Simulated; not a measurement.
# K2O4Rh2, LDA with spin-orbit coupling: a self-consistent calculation at fixed positions

Program: an electronic-structure code (development build), plane waves with its own PAW datasets. The cell is a known structure type with other elements put in, at an estimated volume. It was generated, and needn't be a real material.

## Input

Lengths are in Å, energies in eV and positions fractional. Keys for the starting density, mixing and convergence are left out.

```yaml
crystal:
  lattice:
    - [3.444463, -1.98866, 5.756338]
    - [-1.722231, 2.982995, 0.0]
    - [3.444463, 1.98866, -5.756338]
  atoms:
    - { symbol: K, position: [0.0, 0.0, 0.0] }
    - { symbol: K, position: [0.5, 0.0, 0.5] }
    - { symbol: O, position: [0.468, 0.468, 0.766] }
    - { symbol: O, position: [0.968, 0.468, 0.266] }
    - { symbol: O, position: [0.032, 0.532, 0.734] }
    - { symbol: O, position: [0.532, 0.532, 0.234] }
    - { symbol: Rh, position: [0.0, 0.0, 0.5], spin: 1, spin_axis: [0.49229, 0.28423, -0.82272] }
    - { symbol: Rh, position: [0.5, 0.0, 0.0], spin: 1, spin_axis: [0.49229, 0.28423, -0.82272] }
kpoints:
  mp_grid: { grid: [4, 6, 3], shift: [0.5, 0.0, 0.5] }
magnetization:
  noncollinear: true
  spin_orbit: true
scf:
  occupations: { method: cold, width: 0.0996 }
hamiltonian:
  pseudopotentials: { kind: paw_fr }
  xc: lda
basis:
  ecutwfc: 420
```

## Result

- Free energy: -17770.1511 eV per cell, -2221.2689 eV per atom (its zero depends on the PAW datasets)
- Energy extrapolated to zero smearing: -17770.1511 eV per cell
- Valence electrons: 76
- k-points at the start of the run: 36
- Spin: spinor wavefunctions, with every site's spin moment under 0.01 μB

Electrons near each atom are the smooth valence density's integral over a sphere (radii in Å: K 1.40, O 0.95, Rh 1.40). The spheres may overlap, only waves up to 11 Å⁻¹ are summed, and the values aren't ionic charges.

| Atom | Electrons |
|---|---|
| K 1 | 7.93 |
| K 2 | 7.93 |
| O 3 | 5.44 |
| O 4 | 5.44 |
| O 5 | 5.44 |
| O 6 | 5.44 |
| Rh 7 | 15.77 |
| Rh 8 | 15.77 |

Long-wave Fourier components of the smooth valence density, as the integral over the cell of the density times exp(-iG·r), in electrons:

| h k l | d, Å | Re | Im |
|---|---|---|---|
| 1 0 -1 | 5.756 | -21.2 | 0.00 |
| 1 -1 -1 | 2.939 | -9.16 | 0.00 |
| 1 0 1 | 2.939 | -9.16 | 0.00 |
| 1 -1 1 | 2.939 | -9.16 | 0.00 |
| 2 0 -2 | 2.878 | 15.8 | 0.00 |
| 0 1 0 | 2.820 | 13.0 | 0.00 |
| 0 0 2 | 2.820 | 13.0 | 0.00 |
| 2 -1 0 | 2.820 | 13.0 | 0.00 |
| 2 0 0 | 2.454 | 39.3 | 0.00 |
| 2 -1 -2 | 2.454 | 39.3 | 0.00 |
| 0 1 -2 | 2.454 | 39.3 | 0.00 |
| 1 1 -1 | 2.257 | -2.18 | 0.00 |
| 1 0 -3 | 2.257 | -2.18 | 0.00 |
| 3 -1 -1 | 2.257 | -2.18 | 0.00 |

This state isn't known to be the ground state.
